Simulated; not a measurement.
# Sr2Cd4Sb4, r2SCAN: a self-consistent calculation at fixed positions

Program: an electronic-structure code (development build), plane waves with its own PAW datasets. The cell is strained, with displaced atoms. It was generated, and needn't be a real material.

## Input

Lengths are in Å, energies in eV and positions fractional. Keys for the starting density, mixing and convergence are left out.

```yaml
crystal:
  lattice:
    - [6.841194, 3.867612, -0.087353]
    - [-2.332914, 3.958572, 0.007784]
    - [-0.079015, -0.03069, 7.65907]
  atoms:
    - { symbol: Sr, position: [0.00836, 0.992557, 0.993801] }
    - { symbol: Sr, position: [0.500775, 0.48928, 0.991416] }
    - { symbol: Cd, position: [0.161444, 0.513218, 0.637826] }
    - { symbol: Cd, position: [0.669247, 0.018698, 0.624993] }
    - { symbol: Cd, position: [0.333086, 0.009834, 0.372295] }
    - { symbol: Cd, position: [0.840031, 0.524815, 0.354318] }
    - { symbol: Sb, position: [0.181578, 0.502409, 0.259106] }
    - { symbol: Sb, position: [0.671368, 0.0113, 0.254662] }
    - { symbol: Sb, position: [0.322286, 0.990091, 0.749379] }
    - { symbol: Sb, position: [0.828093, 0.495052, 0.765279] }
kpoints:
  mp_grid: { grid: [3, 4, 3], shift: [0.5, 0.0, 0.5] }
magnetization:
  spin_polarized: false
scf:
  occupations: { method: cold, width: 0.0412 }
  lower_state_search: "off"
hamiltonian:
  pseudopotentials: { kind: paw }
  xc: r2scan
basis:
  ecutwfc: 500
```

## Result

- Free energy: -66185.0984 eV per cell, -6618.5098 eV per atom (its zero depends on the PAW datasets)
- Energy extrapolated to zero smearing: -66185.0984 eV per cell
- Valence electrons: 160
- k-points at the start of the run: 19
- Spin: not polarised

Electrons near each atom are the smooth valence density's integral over a sphere (radii in Å: Sr 1.40, Cd 1.40, Sb 1.40). The spheres may overlap, only waves up to 11 Å⁻¹ are summed, and the values aren't ionic charges.

| Atom | Electrons |
|---|---|
| Sr 1 | 8.07 |
| Sr 2 | 8.06 |
| Cd 3 | 18.83 |
| Cd 4 | 18.78 |
| Cd 5 | 18.83 |
| Cd 6 | 18.79 |
| Sb 7 | 13.34 |
| Sb 8 | 13.33 |
| Sb 9 | 13.36 |
| Sb 10 | 13.33 |

Long-wave Fourier components of the smooth valence density, as its integral over the cell times exp(-iG·r), in electrons:

| h k l | d, Å | Re | Im |
|---|---|---|---|
| 1 0 0 | 7.856 | 1.14 | -0.98 |
| 0 0 1 | 7.658 | -32.3 | -0.02 |
| 1 0 -1 | 5.545 | -0.39 | 0.57 |
| 1 0 1 | 5.424 | 2.06 | 2.29 |
| 0 1 0 | 4.594 | 0.08 | 0.55 |
| 1 -1 0 | 3.997 | -41.2 | -4.07 |
| 0 1 1 | 3.945 | -2.49 | -0.39 |
| 1 1 0 | 3.935 | -37.8 | 3.97 |
| 0 1 -1 | 3.934 | -3.69 | -0.60 |
| 2 0 0 | 3.928 | -43.4 | -0.02 |
| 0 0 2 | 3.829 | -37.7 | 4.58 |
| 1 -1 -1 | 3.564 | 33.5 | 1.96 |
| 2 0 -1 | 3.527 | 23.2 | 0.61 |
| 1 -1 1 | 3.523 | 28.1 | -4.41 |

This state isn't known to be the ground state.
